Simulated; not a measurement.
# O4Ba2Zr, r2SCAN: a self-consistent calculation at fixed positions

Program: an electronic-structure code (development build), plane waves with its own PAW datasets. The cell is disordered. It was generated, and needn't be a real material.

## Input

Lengths are in Å, energies in eV and positions fractional. Keys for the starting density, mixing and convergence are left out.

```yaml
crystal:
  lattice:
    - [4.949797, -0.159766, -0.098271]
    - [0.163003, 4.745473, -1.162266]
    - [0.833713, 0.335065, 5.609433]
  atoms:
    - { symbol: O, position: [0.504839, 0.828562, 0.420814] }
    - { symbol: O, position: [0.675402, 0.509133, 0.352019] }
    - { symbol: Ba, position: [0.761693, 0.388018, 0.769817] }
    - { symbol: Ba, position: [0.194453, 0.425784, 0.223714] }
    - { symbol: Zr, position: [0.246945, 0.852209, 0.812157] }
    - { symbol: O, position: [0.596031, 0.153753, 0.358302] }
    - { symbol: O, position: [0.917828, 0.916799, 0.324565] }
kpoints:
  mp_grid: { grid: [4, 4, 3], shift: [0.5, 0.5, 0.5] }
magnetization:
  spin_polarized: false
scf:
  occupations: { method: fermi_dirac }
  lower_state_search: "off"
hamiltonian:
  pseudopotentials: { kind: paw }
  xc: r2scan
basis:
  ecutwfc: 500
```

## Result

- Free energy: -18387.4223 eV per cell, -2626.7746 eV per atom (its zero depends on the PAW datasets)
- Energy extrapolated to zero smearing: -18387.3203 eV per cell
- Valence electrons: 56
- k-points at the start of the run: 24
- Spin: not polarised

Electrons near each atom are the smooth valence density's integral over a sphere (radii in Å: O 0.95, Ba 1.40, Zr 1.40). The spheres may overlap, only waves up to 11 Å⁻¹ are summed, and the values aren't ionic charges.

| Atom | Electrons |
|---|---|
| O 1 | 5.47 |
| O 2 | 5.53 |
| Ba 3 | 7.45 |
| Ba 4 | 7.48 |
| Zr 5 | 9.89 |
| O 6 | 5.44 |
| O 7 | 5.41 |

Long-wave Fourier components of the smooth valence density, as the integral over the cell of the density times exp(-iG·r), in electrons:

| h k l | d, Å | Re | Im |
|---|---|---|---|
| 0 0 1 | 5.550 | -8.63 | -7.63 |
| 1 0 0 | 4.912 | -4.64 | 2.22 |
| 0 1 0 | 4.813 | -0.24 | 3.38 |
| 0 1 -1 | 3.998 | 0.80 | -2.73 |
| 1 0 1 | 3.937 | 12.1 | -6.61 |
| 1 1 0 | 3.489 | 6.89 | -3.95 |
| 1 0 -1 | 3.464 | 0.47 | -10.3 |
| 1 -1 0 | 3.389 | -6.90 | -4.54 |
| 0 1 1 | 3.357 | -4.92 | -0.04 |
| 1 -1 1 | 3.210 | 6.21 | -10.7 |
| 1 1 -1 | 3.002 | -8.55 | -6.34 |
| 1 1 1 | 2.907 | 10.7 | 6.12 |
| 0 0 2 | 2.775 | -12.0 | 18.5 |
| 1 -1 -1 | 2.653 | -5.68 | 6.34 |

This state isn't known to be the ground state.
